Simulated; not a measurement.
# B4COCl6, r2SCAN: a self-consistent calculation at fixed positions

Program: an electronic-structure code (development build), plane waves with its own PAW datasets. The cell is a known structure type with other elements put in, at an estimated volume, with no exact symmetry. It was generated, and needn't be a real material.

## Input

Lengths are in Å, energies in eV and positions fractional. Keys for the starting density, mixing and convergence are left out.

```yaml
crystal:
  lattice:
    - [5.55646547, 3.2094031, 2.70642648]
    - [-5.47184465, 3.30683998, 2.39583504]
    - [0.12669292, -6.54619764, 2.58925904]
  atoms:
    - { symbol: B, position: [0.282181, 0.273872, 0.264472] }
    - { symbol: B, position: [0.316735, 0.302219, 0.075541] }
    - { symbol: B, position: [0.049255, 0.304111, 0.303547] }
    - { symbol: B, position: [0.310119, 0.076441, 0.323313] }
    - { symbol: C, position: [0.50618, 0.499522, 0.503454] }
    - { symbol: O, position: [0.650389, 0.655644, 0.643979] }
    - { symbol: Cl, position: [0.107992, 0.128509, 0.794111] }
    - { symbol: Cl, position: [0.795729, 0.123702, 0.121398] }
    - { symbol: Cl, position: [0.120485, 0.808489, 0.129758] }
    - { symbol: Cl, position: [0.541178, 0.543009, 0.083539] }
    - { symbol: Cl, position: [0.079584, 0.539102, 0.545155] }
    - { symbol: Cl, position: [0.543259, 0.077083, 0.532115] }
kpoints:
  mp_grid: { grid: [3, 3, 3], shift: [0.5, 0.5, 0.5] }
magnetization:
  spin_polarized: false
scf:
  occupations: { method: fermi_dirac }
  lower_state_search: "off"
hamiltonian:
  pseudopotentials: { kind: paw }
  xc: r2scan
basis:
  ecutwfc: 500
```

## Result

- Free energy: -7952.7882 eV per cell, -662.7324 eV per atom (its zero depends on the PAW datasets)
- Energy extrapolated to zero smearing: -7952.7882 eV per cell
- Valence electrons: 64
- k-points at the start of the run: 14
- Spin: not polarised

Electrons near each atom are the smooth valence density's integral over a sphere (radii in Å: B 1.15, C 1.06, O 0.95, Cl 1.28). The spheres may overlap, only waves up to 11 Å⁻¹ are summed, and the values aren't ionic charges.

| Atom | Electrons |
|---|---|
| B 1 | 3.76 |
| B 2 | 3.22 |
| B 3 | 3.30 |
| B 4 | 3.33 |
| C 5 | 4.83 |
| O 6 | 5.99 |
| Cl 7 | 6.30 |
| Cl 8 | 6.42 |
| Cl 9 | 6.39 |
| Cl 10 | 6.25 |
| Cl 11 | 6.30 |
| Cl 12 | 6.27 |

Long-wave Fourier components of the smooth valence density, as its integral over the cell times exp(-iG·r), in electrons:

| h k l | d, Å | Re | Im |
|---|---|---|---|
| 1 0 0 | 6.117 | -2.30 | -4.80 |
| 0 0 1 | 6.068 | -3.09 | -6.29 |
| 0 1 0 | 5.869 | -2.04 | -5.93 |
| 0 1 -1 | 5.663 | 8.68 | 0.03 |
| 1 0 -1 | 5.579 | 8.84 | -0.95 |
| 1 -1 0 | 5.507 | 8.87 | 0.48 |
| 1 -1 1 | 4.193 | 6.28 | 3.97 |
| 1 1 -1 | 4.119 | 7.57 | 4.22 |
| 1 -1 -1 | 3.972 | 8.40 | -3.61 |
| 1 0 1 | 3.636 | 1.20 | -0.78 |
| 1 1 0 | 3.568 | 1.29 | -1.81 |
| 0 1 1 | 3.509 | 0.93 | -2.22 |
| 0 1 -2 | 3.378 | -13.9 | -1.54 |
| 2 -1 0 | 3.327 | -14.0 | 1.57 |

This state isn't known to be the ground state.
